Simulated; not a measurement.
# LuNaS2, PBE: a self-consistent calculation at fixed positions

Program: an electronic-structure code (development build), plane waves with its own PAW datasets. The cell is disordered. It was generated, and needn't be a real material.

## Input

Lengths are in Å, energies in eV and positions fractional. Keys for the starting density, mixing and convergence are left out.

```yaml
crystal:
  lattice:
    - [4.59209, 0.024771, 0.021892]
    - [-0.489963, 3.916106, 0.370631]
    - [-0.266754, -0.342094, 5.035815]
  atoms:
    - { symbol: Lu, position: [0.147475, 0.142901, 0.359575] }
    - { symbol: Na, position: [0.796156, 0.426276, 0.840682] }
    - { symbol: S, position: [0.662346, 0.621052, 0.330013] }
    - { symbol: S, position: [0.375289, 0.874728, 0.85148] }
kpoints:
  mp_grid: { grid: [4, 5, 4], shift: [0.5, 0.5, 0.0] }
magnetization:
  spin_polarized: false
scf:
  occupations: { method: fermi_dirac }
  lower_state_search: "off"
hamiltonian:
  pseudopotentials: { kind: paw }
  xc: pbe
basis:
  ecutwfc: 420
```

## Result

- Free energy: -18027.2387 eV per cell, -4506.8097 eV per atom (its zero depends on the PAW datasets)
- Energy extrapolated to zero smearing: -18027.2381 eV per cell
- Valence electrons: 46
- k-points at the start of the run: 40
- Spin: not polarised

Electrons near each atom are the smooth valence density's integral over a sphere (radii in Å: Lu 1.40, Na 1.40, S 1.32). The spheres may overlap, only waves up to 11 Å⁻¹ are summed, and the values aren't ionic charges.

| Atom | Electrons |
|---|---|
| Lu 1 | 22.60 |
| Na 2 | 8.39 |
| S 3 | 5.29 |
| S 4 | 5.23 |

Long-wave Fourier components of the smooth valence density, as its integral over the cell times exp(-iG·r), in electrons:

| h k l | d, Å | Re | Im |
|---|---|---|---|
| 0 0 1 | 5.047 | -8.67 | -9.98 |
| 1 0 0 | 4.556 | 9.13 | -8.46 |
| 0 1 0 | 3.935 | 5.52 | -13.1 |
| 1 0 -1 | 3.460 | 6.09 | 17.4 |
| 1 0 1 | 3.309 | -18.9 | 3.02 |
| 1 -1 0 | 3.166 | 12.9 | -6.47 |
| 0 1 1 | 3.145 | -16.0 | -2.74 |
| 0 1 -1 | 3.063 | -0.10 | 17.3 |
| 1 1 0 | 2.820 | -3.54 | -27.0 |
| 1 -1 -1 | 2.748 | -18.1 | 18.0 |
| 1 -1 1 | 2.620 | -11.4 | -21.0 |
| 0 0 2 | 2.523 | -7.03 | 23.9 |
| 1 1 -1 | 2.470 | 9.50 | 1.79 |
| 1 1 1 | 2.453 | -3.19 | 9.96 |

This state isn't known to be the ground state.
